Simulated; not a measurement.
# Pt4In4Tm4, r2SCAN: a self-consistent calculation at fixed positions

Program: an electronic-structure code (development build), plane waves with its own PAW datasets. The cell is a known structure type with other elements put in, at an estimated volume. It was generated, and needn't be a real material.

## Input

Lengths are in Å, energies in eV and positions fractional. Keys for the starting density, mixing and convergence are left out.

```yaml
crystal:
  lattice:
    - [7.322933, 0.0, 0.0]
    - [0.0, 4.397783, 0.0]
    - [0.0, 0.0, 8.405279]
  atoms:
    - { symbol: Pt, position: [0.2702, 0.25, 0.3759] }
    - { symbol: Pt, position: [0.2298, 0.75, 0.8759] }
    - { symbol: Pt, position: [0.7702, 0.25, 0.1241] }
    - { symbol: Pt, position: [0.7298, 0.75, 0.6241] }
    - { symbol: In, position: [0.1484, 0.25, 0.065] }
    - { symbol: In, position: [0.3516, 0.75, 0.565] }
    - { symbol: In, position: [0.6484, 0.25, 0.435] }
    - { symbol: In, position: [0.8516, 0.75, 0.935] }
    - { symbol: Tm, position: [0.0291, 0.25, 0.6787] }
    - { symbol: Tm, position: [0.4709, 0.75, 0.1787] }
    - { symbol: Tm, position: [0.5291, 0.25, 0.8213] }
    - { symbol: Tm, position: [0.9709, 0.75, 0.3213] }
kpoints:
  mp_grid: { grid: [3, 4, 2], shift: [0.5, 0.0, 0.5] }
magnetization:
  spin_polarized: false
scf:
  occupations: { method: fermi_dirac }
  lower_state_search: standard
hamiltonian:
  pseudopotentials: { kind: paw }
  xc: r2scan
basis:
  ecutwfc: 500
```

## Result

- Free energy: -124294.8239 eV per cell, -10357.9020 eV per atom (its zero depends on the PAW datasets)
- Energy extrapolated to zero smearing: -124294.1778 eV per cell
- Valence electrons: 216
- k-points at the start of the run: 12 (the crystal's symmetry wasn't imposed)
- Spin: not polarised

Electrons near each atom are the smooth valence density's integral over a sphere (radii in Å: Pt 1.40, In 1.40, Tm 1.40). The spheres may overlap, only waves up to 11 Å⁻¹ are summed, and the values aren't ionic charges.

| Atom | Electrons |
|---|---|
| Pt 1 | 17.09 |
| Pt 2 | 17.09 |
| Pt 3 | 17.09 |
| Pt 4 | 17.09 |
| In 5 | 11.58 |
| In 6 | 11.58 |
| In 7 | 11.58 |
| In 8 | 11.58 |
| Tm 9 | 20.81 |
| Tm 10 | 20.81 |
| Tm 11 | 20.81 |
| Tm 12 | 20.81 |

Long-wave Fourier components of the smooth valence density, as the integral over the cell of the density times exp(-iG·r), in electrons:

| h k l | d, Å | Re | Im |
|---|---|---|---|
| 1 0 1 | 5.521 | -4.96 | 0.00 |
| 1 0 -1 | 5.521 | -4.96 | 0.00 |
| 0 0 2 | 4.203 | -19.3 | 0.00 |
| 0 1 1 | 3.897 | 12.5 | 0.00 |
| 0 1 -1 | 3.897 | -12.5 | 0.00 |
| 2 0 0 | 3.662 | 5.17 | 0.00 |
| 1 0 2 | 3.645 | 20.2 | 0.00 |
| 1 0 -2 | 3.645 | -20.2 | 0.00 |
| 1 1 1 | 3.440 | 14.9 | 0.00 |
| 1 1 -1 | 3.440 | 14.9 | 0.00 |
| 1 -1 1 | 3.440 | -14.9 | 0.00 |
| 1 -1 -1 | 3.440 | -14.9 | 0.00 |
| 2 0 1 | 3.357 | 17.4 | 0.00 |
| 2 0 -1 | 3.357 | -17.4 | 0.00 |

This state isn't known to be the ground state. Spin polarisation was switched off, and a magnetic state may lie much lower.
